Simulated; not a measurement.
# O6Co2Ba2, a composed functional: a self-consistent calculation at fixed positions

Program: an electronic-structure code (development build), plane waves with its own PAW datasets. The cell is strained, with displaced atoms. It was generated, and needn't be a real material.

## Input

Lengths are in Å, energies in eV and positions fractional. Keys for the starting density, mixing and convergence are left out.

```yaml
crystal:
  lattice:
    - [2.743647, 4.744712, -0.02358]
    - [-2.77681, 4.763859, 0.038554]
    - [-0.052305, 0.007278, 4.633534]
  atoms:
    - { symbol: O, position: [0.311157, 0.836849, 0.474755] }
    - { symbol: O, position: [0.83181, 0.852828, 0.485527] }
    - { symbol: O, position: [0.899161, 0.278352, 0.511404] }
    - { symbol: Co, position: [0.989415, 0.968495, 0.280697] }
    - { symbol: Co, position: [0.005114, 0.035367, 0.789423] }
    - { symbol: Ba, position: [0.344598, 0.286136, 0.561107] }
    - { symbol: Ba, position: [0.688064, 0.661189, 0.004969] }
    - { symbol: O, position: [0.72204, 0.145859, 0.964716] }
    - { symbol: O, position: [0.182564, 0.086352, 0.998223] }
    - { symbol: O, position: [0.132644, 0.686442, 0.952672] }
kpoints:
  mp_grid: { grid: [4, 4, 4], shift: [0.5, 0.0, 0.0] }
magnetization:
  spin_polarized: false
scf:
  occupations: { method: fermi_dirac }
  lower_state_search: "off"
hamiltonian:
  pseudopotentials: { kind: paw }
  xc: { exchange: b88, correlation: pbe }
basis:
  ecutwfc: 420
```

## Result

- Free energy: -25624.2138 eV per cell, -2562.4214 eV per atom (its zero depends on the PAW datasets)
- Energy extrapolated to zero smearing: -25624.0656 eV per cell
- Valence electrons: 90
- k-points at the start of the run: 32
- Spin: not polarised

Electrons near each atom are the smooth valence density's integral over a sphere (radii in Å: O 0.95, Co 1.39, Ba 1.40). The spheres may overlap, only waves up to 11 Å⁻¹ are summed, and the values aren't ionic charges.

| Atom | Electrons |
|---|---|
| O 1 | 5.67 |
| O 2 | 5.81 |
| O 3 | 5.77 |
| Co 4 | 18.98 |
| Co 5 | 20.59 |
| Ba 6 | 7.49 |
| Ba 7 | 7.46 |
| O 8 | 5.88 |
| O 9 | 6.02 |
| O 10 | 5.66 |

Long-wave Fourier components of the smooth valence density, as its integral over the cell times exp(-iG·r), in electrons:

| h k l | d, Å | Re | Im |
|---|---|---|---|
| 0 1 0 | 4.788 | 34.9 | 0.48 |
| 1 0 0 | 4.759 | 33.3 | 0.37 |
| 1 1 0 | 4.754 | 29.3 | -1.01 |
| 0 0 1 | 4.633 | 0.88 | 3.78 |
| 0 1 1 | 3.365 | 7.87 | -0.05 |
| 1 0 -1 | 3.350 | -1.11 | 0.95 |
| 1 1 1 | 3.323 | 5.75 | -0.98 |
| 1 1 -1 | 3.313 | -0.97 | -1.04 |
| 0 1 -1 | 3.295 | -7.81 | 2.01 |
| 1 0 1 | 3.290 | 3.30 | 1.09 |
| 1 -1 0 | 2.760 | 21.7 | 0.11 |
| 1 2 0 | 2.757 | 19.9 | -2.23 |
| 2 1 0 | 2.740 | 20.0 | -0.04 |
| 1 -1 -1 | 2.395 | 3.23 | -1.66 |

This state isn't known to be the ground state.
